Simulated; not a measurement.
# K2H2Au4, PBE: a self-consistent calculation at fixed positions

Program: an electronic-structure code (development build), plane waves with its own PAW datasets. The cell is a known structure type with other elements put in, at an estimated volume. It was generated, and needn't be a real material.

## Input

Lengths are in Å, energies in eV and positions fractional. Keys for the starting density, mixing and convergence are left out.

```yaml
crystal:
  lattice:
    - [-3.020619, 3.020619, 3.627939]
    - [3.020619, -3.020619, 3.627939]
    - [3.020619, 3.020619, -3.627939]
  atoms:
    - { symbol: K, position: [0.25, 0.25, 0.0] }
    - { symbol: K, position: [0.75, 0.75, 0.0] }
    - { symbol: H, position: [0.5, 0.0, 0.5] }
    - { symbol: H, position: [0.0, 0.5, 0.5] }
    - { symbol: Au, position: [0.6408, 0.1408, 0.7816] }
    - { symbol: Au, position: [0.1408, 0.3592, 0.5] }
    - { symbol: Au, position: [0.3592, 0.8592, 0.2184] }
    - { symbol: Au, position: [0.8592, 0.6408, 0.5] }
kpoints:
  mp_grid: { grid: [4, 4, 4], shift: [0.5, 0.5, 0.5] }
magnetization:
  spin_polarized: false
scf:
  occupations: { method: fermi_dirac }
  lower_state_search: "off"
hamiltonian:
  pseudopotentials: { kind: paw }
  xc: pbe
basis:
  ecutwfc: 420
```

## Result

- Free energy: -55687.1547 eV per cell, -6960.8943 eV per atom (its zero depends on the PAW datasets)
- Energy extrapolated to zero smearing: -55687.1206 eV per cell
- Valence electrons: 96
- k-points at the start of the run: 11
- Spin: not polarised

Electrons near each atom are the smooth valence density's integral over a sphere (radii in Å: K 1.40, H 0.66, Au 1.40). The spheres may overlap, only waves up to 11 Å⁻¹ are summed, and the values aren't ionic charges.

| Atom | Electrons |
|---|---|
| K 1 | 8.09 |
| K 2 | 8.09 |
| H 3 | 2.04 |
| H 4 | 2.04 |
| Au 5 | 18.45 |
| Au 6 | 18.45 |
| Au 7 | 18.45 |
| Au 8 | 18.45 |

Long-wave Fourier components of the smooth valence density, as its integral over the cell times exp(-iG·r), in electrons:

| h k l | d, Å | Re | Im |
|---|---|---|---|
| 0 0 1 | 4.272 | -12.3 | 0.00 |
| 1 -1 0 | 4.272 | -12.3 | 0.00 |
| 1 1 -1 | 3.628 | 43.9 | 0.00 |
| 1 -1 1 | 3.021 | 2.28 | 0.00 |
| 1 -1 -1 | 3.021 | 2.28 | 0.00 |
| 0 2 -1 | 2.765 | -28.0 | 0.00 |
| 1 1 0 | 2.765 | -28.0 | 0.00 |
| 1 1 -2 | 2.765 | -28.0 | 0.00 |
| 2 0 -1 | 2.765 | -28.0 | 0.00 |
| 0 1 1 | 2.532 | 29.9 | 0.00 |
| 0 1 -2 | 2.532 | -29.9 | 0.00 |
| 1 0 1 | 2.532 | -29.9 | 0.00 |
| 1 0 -2 | 2.532 | 29.9 | 0.00 |
| 1 -2 0 | 2.532 | -29.9 | 0.00 |

This state isn't known to be the ground state.
